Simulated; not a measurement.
# N2Ti2I2, a composed functional: a self-consistent calculation at fixed positions

Program: an electronic-structure code (development build), plane waves with its own PAW datasets. The cell is strained, with displaced atoms. It was generated, and needn't be a real material.

## Input

Lengths are in Å, energies in eV and positions fractional. Keys for the starting density, mixing and convergence are left out.

```yaml
crystal:
  lattice:
    - [3.82643, -0.056208, 0.016295]
    - [-0.050133, 3.392698, -0.070496]
    - [0.037026, -0.179599, 8.707089]
  atoms:
    - { symbol: "N", position: [0.994071, 0.007373, 0.972821], spin: 0.0 }
    - { symbol: "N", position: [0.502255, 0.495289, 0.035539], spin: 0.0 }
    - { symbol: Ti, position: [0.998367, 0.506772, 0.067756], spin: 1.0 }
    - { symbol: Ti, position: [0.479816, 0.987474, 0.921996], spin: 1.0 }
    - { symbol: I, position: [0.974623, 0.995941, 0.320301], spin: 0.0 }
    - { symbol: I, position: [0.506063, 0.498504, 0.678914], spin: 0.0 }
kpoints:
  mp_grid: { grid: [3, 3, 1], shift: [0, 0, 0] }
magnetization:
  spin_polarized: true
scf:
  occupations: { method: fermi_dirac }
hamiltonian:
  pseudopotentials: { kind: paw }
  xc: { exchange: pbe, correlation: pbe, exx: { coeff: 0.224 } }
basis:
  ecutwfc: 420
```

## Result

The hybrid ran on the mesh above. Its free energy and density were then corrected to a 5×5×2 mesh, by adding the change that a PBE run showed between the two meshes.

- Free energy: -20805.6180 eV per cell, -3467.6030 eV per atom (its zero depends on the PAW datasets)
- Valence electrons: 68
- k-points at the start of the run: 5
- Spin: collinear, with every site's spin moment under 0.01 μB

Electrons near each atom are the smooth valence density's integral over a sphere (radii in Å: N 1.02, Ti 1.40, I 1.40). The spheres may overlap, only waves up to 11 Å⁻¹ are summed, and the values aren't ionic charges.

| Atom | Electrons |
|---|---|
| N 1 | 5.23 |
| N 2 | 5.16 |
| Ti 3 | 12.13 |
| Ti 4 | 11.86 |
| I 5 | 15.19 |
| I 6 | 15.21 |

Long-wave Fourier components of the smooth valence density, as its integral over the cell times exp(-iG·r), in electrons:

| h k l | d, Å | Re | Im |
|---|---|---|---|
| 0 0 1 | 8.701 | 15.7 | 0.32 |
| 0 0 2 | 4.351 | 2.37 | 0.25 |
| 1 0 0 | 3.825 | -0.07 | 1.58 |
| 1 0 1 | 3.511 | 2.18 | -27.6 |
| 1 0 -1 | 3.492 | -1.31 | 24.4 |
| 0 1 0 | 3.389 | -0.02 | 0.86 |
| 0 1 -1 | 3.203 | -0.35 | 11.7 |
| 0 1 1 | 3.115 | 0.04 | -10.5 |
| 0 0 3 | 2.900 | 27.5 | -0.04 |
| 1 0 2 | 2.884 | 0.77 | 5.03 |
| 1 0 -2 | 2.862 | 1.03 | -8.03 |
| 0 1 -2 | 2.729 | -0.16 | -27.2 |
| 0 1 2 | 2.622 | -1.03 | 26.5 |
| 1 -1 0 | 2.574 | 11.0 | 0.23 |

This state isn't known to be the ground state.
